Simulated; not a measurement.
# TlSi, PBE: a self-consistent calculation at fixed positions

Program: an electronic-structure code (development build), plane waves with its own PAW datasets. The system is an isolated atom, molecule or cluster in a periodic box.

## Input

Lengths are in Å, energies in eV and positions fractional. Keys for the starting density, mixing and convergence are left out.

```yaml
crystal:
  lattice:
    - [13.473807, 0.0, 0.0]
    - [0.0, 13.473807, 0.0]
    - [0.0, 0.0, 13.473807]
  atoms:
    - { symbol: Tl, position: [0.5, 0.5, 0.39807589], spin: 0.5 }
    - { symbol: Si, position: [0.5, 0.5, 0.60192411], spin: 0.5 }
kpoints:
  mp_grid: { grid: [1, 1, 1], shift: [0.0, 0.0, 0.0] }
magnetization:
  spin_polarized: true
scf:
  occupations: { method: gaussian, width: 0.0142 }
hamiltonian:
  pseudopotentials: { kind: paw }
  xc: pbe
basis:
  ecutwfc: 420
```

## Result

- Free energy: -12075.7671 eV per cell, -6037.8835 eV per atom (its zero depends on the PAW datasets)
- Energy extrapolated to zero smearing: -12075.7671 eV per cell
- Valence electrons: 17
- k-points at the start of the run: 1
- Spin: collinear
- Total spin moment of the cell: about 3.0 μB

Electrons near each atom are the smooth valence density's integral over a sphere (radii in Å: Tl 1.40, Si 1.40). The spheres may overlap, only waves up to 11 Å⁻¹ are summed, and the values aren't ionic charges. The spin moments are the program's own, from other spheres that don't overlap.

| Atom | Electrons | Spin moment, μB |
|---|---|---|
| Tl 1 | 11.18 | 0.15 |
| Si 2 | 2.73 | 0.95 |

Long-wave Fourier components of the smooth valence density, as its integral over the cell times exp(-iG·r), in electrons:

| h k l | d, Å | Re | Im |
|---|---|---|---|
| 0 0 1 | 13.474 | -13.0 | -5.02 |
| 0 1 0 | 13.474 | -16.2 | 0.00 |
| 1 0 0 | 13.474 | -16.2 | 0.00 |
| 0 1 1 | 9.527 | 12.5 | 4.95 |
| 0 1 -1 | 9.527 | 12.5 | -4.95 |
| 1 0 1 | 9.527 | 12.5 | 4.95 |
| 1 0 -1 | 9.527 | 12.5 | -4.95 |
| 1 1 0 | 9.527 | 15.5 | 0.00 |
| 1 -1 0 | 9.527 | 15.5 | 0.00 |
| 1 1 1 | 7.779 | -11.9 | -4.87 |
| 1 1 -1 | 7.779 | -11.9 | 4.87 |
| 1 -1 1 | 7.779 | -11.9 | -4.87 |
| 1 -1 -1 | 7.779 | -11.9 | 4.87 |
| 0 0 2 | 6.737 | 4.12 | 7.54 |

This state isn't known to be the ground state.
